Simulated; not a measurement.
# Al4Li4O8, PBE: a self-consistent calculation at fixed positions

Program: an electronic-structure code (development build), plane waves with its own PAW datasets. The cell is disordered. It was generated, and needn't be a real material.

## Input

Lengths are in Å, energies in eV and positions fractional. Keys for the starting density, mixing and convergence are left out.

```yaml
crystal:
  lattice:
    - [4.088256, 0.491524, 0.525534]
    - [0.404625, 7.303136, 0.899314]
    - [0.115029, 0.196618, 6.558333]
  atoms:
    - { symbol: Al, position: [0.05261, 0.25247, 0.513148] }
    - { symbol: Al, position: [0.202227, 0.378102, 0.102913] }
    - { symbol: Al, position: [0.074114, 0.813431, 0.223374] }
    - { symbol: Al, position: [0.546433, 0.026525, 0.670375] }
    - { symbol: Li, position: [0.835946, 0.699104, 0.9208] }
    - { symbol: Li, position: [0.625182, 0.591566, 0.316658] }
    - { symbol: Li, position: [0.545514, 0.013099, 0.073351] }
    - { symbol: Li, position: [0.422243, 0.568583, 0.726668] }
    - { symbol: O, position: [0.958083, 0.470698, 0.714584] }
    - { symbol: O, position: [0.540546, 0.158249, 0.346356] }
    - { symbol: O, position: [0.97826, 0.126628, 0.242858] }
    - { symbol: O, position: [0.107737, 0.553357, 0.447483] }
    - { symbol: O, position: [0.058073, 0.135869, 0.95977] }
    - { symbol: O, position: [0.723818, 0.289029, 0.838478] }
    - { symbol: O, position: [0.525442, 0.330136, 0.525425] }
    - { symbol: O, position: [0.201066, 0.959216, 0.462628] }
kpoints:
  mp_grid: { grid: [5, 3, 3], shift: [0.0, 0.5, 0.0] }
magnetization:
  spin_polarized: false
scf:
  occupations: { method: fermi_dirac }
  lower_state_search: "off"
hamiltonian:
  pseudopotentials: { kind: paw }
  xc: pbe
basis:
  ecutwfc: 420
```

## Result

- Free energy: -7491.7804 eV per cell, -468.2363 eV per atom (its zero depends on the PAW datasets)
- Energy extrapolated to zero smearing: -7491.6645 eV per cell
- Valence electrons: 72
- k-points at the start of the run: 23
- Spin: not polarised

Electrons near each atom are the smooth valence density's integral over a sphere (radii in Å: Al 1.40, Li 1.40, O 0.95). The spheres may overlap, only waves up to 11 Å⁻¹ are summed, and the values aren't ionic charges.

| Atom | Electrons |
|---|---|
| Al 1 | 2.23 |
| Al 2 | 1.78 |
| Al 3 | 1.90 |
| Al 4 | 1.87 |
| Li 5 | 2.72 |
| Li 6 | 2.84 |
| Li 7 | 2.89 |
| Li 8 | 2.75 |
| O 9 | 5.46 |
| O 10 | 5.51 |
| O 11 | 5.49 |
| O 12 | 5.51 |
| O 13 | 5.41 |
| O 14 | 5.41 |
| O 15 | 5.55 |
| O 16 | 5.49 |

Long-wave Fourier components of the smooth valence density, as the integral over the cell of the density times exp(-iG·r), in electrons:

| h k l | d, Å | Re | Im |
|---|---|---|---|
| 0 1 0 | 7.179 | -0.17 | -18.5 |
| 0 0 1 | 6.437 | -10.0 | -1.84 |
| 0 1 1 | 5.132 | 6.64 | -11.9 |
| 0 1 -1 | 4.513 | 5.13 | 11.2 |
| 1 0 0 | 4.047 | 6.26 | 0.58 |
| 1 1 0 | 3.810 | 4.64 | -1.48 |
| 1 0 1 | 3.632 | 0.71 | 8.73 |
| 0 2 0 | 3.590 | 5.16 | -10.1 |
| 1 1 1 | 3.580 | 2.04 | -8.56 |
| 0 2 1 | 3.322 | -17.9 | -4.84 |
| 1 -1 0 | 3.296 | -5.84 | -6.46 |
| 1 0 -1 | 3.252 | 9.53 | 6.01 |
| 0 0 2 | 3.218 | 2.79 | 11.2 |
| 0 1 2 | 3.089 | 7.81 | 2.86 |

This state isn't known to be the ground state.
